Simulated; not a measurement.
# Cr3Si6, PBEsol: a self-consistent calculation at fixed positions

Program: an electronic-structure code (development build), plane waves with its own PAW datasets. The cell matches entry 1563781 of the Crystallography Open Database, at 0.988 times its volume per atom.

## Input

Lengths are in Å, energies in eV and positions fractional. Keys for the starting density, mixing and convergence are left out.

```yaml
crystal:
  lattice:
    - [4.411264, 0.0, 0.0]
    - [-2.205632, 3.820267, 0.0]
    - [0.0, 0.0, 6.34095]
  atoms:
    - { symbol: Cr, position: [0.5, 0.5, 0.16667] }
    - { symbol: Cr, position: [0.0, 0.5, 0.83333] }
    - { symbol: Cr, position: [0.5, 0.0, 0.5] }
    - { symbol: Si, position: [0.16559, 0.33118, 0.5] }
    - { symbol: Si, position: [0.83441, 0.16559, 0.16667] }
    - { symbol: Si, position: [0.66882, 0.83441, 0.83333] }
    - { symbol: Si, position: [0.83441, 0.66882, 0.5] }
    - { symbol: Si, position: [0.16559, 0.83441, 0.16667] }
    - { symbol: Si, position: [0.33118, 0.16559, 0.83333] }
kpoints:
  mp_grid: { grid: [5, 5, 3], shift: [0.0, 0.0, 0.0] }
magnetization:
  spin_polarized: false
scf:
  occupations: { method: cold, width: 0.021 }
  lower_state_search: "off"
hamiltonian:
  pseudopotentials: { kind: paw }
  xc: pbesol
basis:
  ecutwfc: 420
```

## Result

- Free energy: -13780.7096 eV per cell, -1531.1900 eV per atom (its zero depends on the PAW datasets)
- Energy extrapolated to zero smearing: -13780.7096 eV per cell
- Valence electrons: 66
- k-points at the start of the run: 10
- Spin: not polarised

Electrons near each atom are the smooth valence density's integral over a sphere (radii in Å: Cr 1.40, Si 1.40). The spheres may overlap, only waves up to 11 Å⁻¹ are summed, and the values aren't ionic charges.

| Atom | Electrons |
|---|---|
| Cr 1 | 14.02 |
| Cr 2 | 14.02 |
| Cr 3 | 14.02 |
| Si 4 | 3.93 |
| Si 5 | 3.93 |
| Si 6 | 3.93 |
| Si 7 | 3.93 |
| Si 8 | 3.93 |
| Si 9 | 3.93 |

Long-wave Fourier components of the smooth valence density, as the integral over the cell of the density times exp(-iG·r), in electrons:

| h k l | d, Å | Re | Im |
|---|---|---|---|
| 0 1 0 | 3.820 | -8.90 | 0.00 |
| 1 0 0 | 3.820 | -8.90 | 0.00 |
| 1 -1 0 | 3.820 | -8.90 | 0.00 |
| 0 1 1 | 3.272 | -17.3 | 0.00 |
| 0 1 -1 | 3.272 | -17.3 | 0.00 |
| 1 0 1 | 3.272 | 8.66 | 15.0 |
| 1 0 -1 | 3.272 | 8.66 | -15.0 |
| 1 -1 1 | 3.272 | 8.66 | -15.0 |
| 1 -1 -1 | 3.272 | 8.66 | 15.0 |
| 0 1 2 | 2.440 | 15.1 | 0.00 |
| 0 1 -2 | 2.440 | 15.1 | 0.00 |
| 1 0 2 | 2.440 | -7.57 | 13.1 |
| 1 0 -2 | 2.440 | -7.57 | -13.1 |
| 1 -1 2 | 2.440 | -7.57 | -13.1 |

This state isn't known to be the ground state. Spin polarisation was switched off, and a magnetic state may lie much lower.
